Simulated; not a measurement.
# Mg2C2O6, a composed functional: a self-consistent calculation at fixed positions

Program: an electronic-structure code (development build), plane waves with its own PAW datasets. The cell is strained, with displaced atoms. It was generated, and needn't be a real material.

## Input

Lengths are in Å, energies in eV and positions fractional. Keys for the starting density, mixing and convergence are left out.

```yaml
crystal:
  lattice:
    - [2.221326, 3.99555, 0.035427]
    - [-2.276382, 4.027337, -0.022359]
    - [-2.195477, 1.361205, 5.172746]
  atoms:
    - { symbol: Mg, position: [0.996692, 0.993677, 0.012652] }
    - { symbol: Mg, position: [0.501814, 0.010912, 0.493344] }
    - { symbol: C, position: [0.274535, 0.494742, 0.751824] }
    - { symbol: C, position: [0.756434, 0.493536, 0.256003] }
    - { symbol: O, position: [0.522614, 0.218073, 0.757016] }
    - { symbol: O, position: [0.248298, 0.786837, 0.741064] }
    - { symbol: O, position: [0.985049, 0.504248, 0.748119] }
    - { symbol: O, position: [0.465165, 0.788067, 0.236631] }
    - { symbol: O, position: [0.739417, 0.246985, 0.249961] }
    - { symbol: O, position: [0.02331, 0.504272, 0.257232] }
kpoints:
  mp_grid: { grid: [5, 5, 4], shift: [0.5, 0.5, 0.0] }
magnetization:
  spin_polarized: false
scf:
  occupations: { method: gaussian, width: 0.1273 }
  lower_state_search: "off"
hamiltonian:
  pseudopotentials: { kind: paw }
  xc: { exchange: { b88: 0.39, rpw86: 0.61 }, correlation: lda }
basis:
  ecutwfc: 420
```

## Result

- Free energy: -7883.1562 eV per cell, -788.3156 eV per atom (its zero depends on the PAW datasets)
- Energy extrapolated to zero smearing: -7883.1562 eV per cell
- Valence electrons: 64
- k-points at the start of the run: 51
- Spin: not polarised

Electrons near each atom are the smooth valence density's integral over a sphere (radii in Å: Mg 1.40, C 1.06, O 0.95). The spheres may overlap, only waves up to 11 Å⁻¹ are summed, and the values aren't ionic charges.

| Atom | Electrons |
|---|---|
| Mg 1 | 9.36 |
| Mg 2 | 9.37 |
| C 3 | 6.49 |
| C 4 | 6.56 |
| O 5 | 6.22 |
| O 6 | 6.07 |
| O 7 | 6.03 |
| O 8 | 6.07 |
| O 9 | 6.20 |
| O 10 | 6.12 |

Long-wave Fourier components of the smooth valence density, as its integral over the cell times exp(-iG·r), in electrons:

| h k l | d, Å | Re | Im |
|---|---|---|---|
| 0 0 1 | 5.198 | -0.02 | -0.97 |
| 1 1 0 | 3.881 | -0.19 | 0.87 |
| 0 1 1 | 3.807 | 0.28 | 0.65 |
| 1 0 0 | 3.804 | -0.43 | -0.42 |
| 1 1 1 | 3.572 | 3.30 | -0.61 |
| 0 1 0 | 3.550 | 3.97 | -0.24 |
| 1 0 -1 | 3.455 | 2.71 | 0.54 |
| 1 1 -1 | 2.791 | 23.5 | 0.17 |
| 1 0 1 | 2.790 | 22.5 | -0.12 |
| 0 1 2 | 2.746 | 24.3 | -1.24 |
| 0 0 2 | 2.599 | -14.9 | -0.85 |
| 0 1 -1 | 2.471 | 0.42 | 0.75 |
| 1 1 2 | 2.466 | -0.97 | -1.30 |
| 1 0 -2 | 2.408 | 0.84 | 1.65 |

This state isn't known to be the ground state.
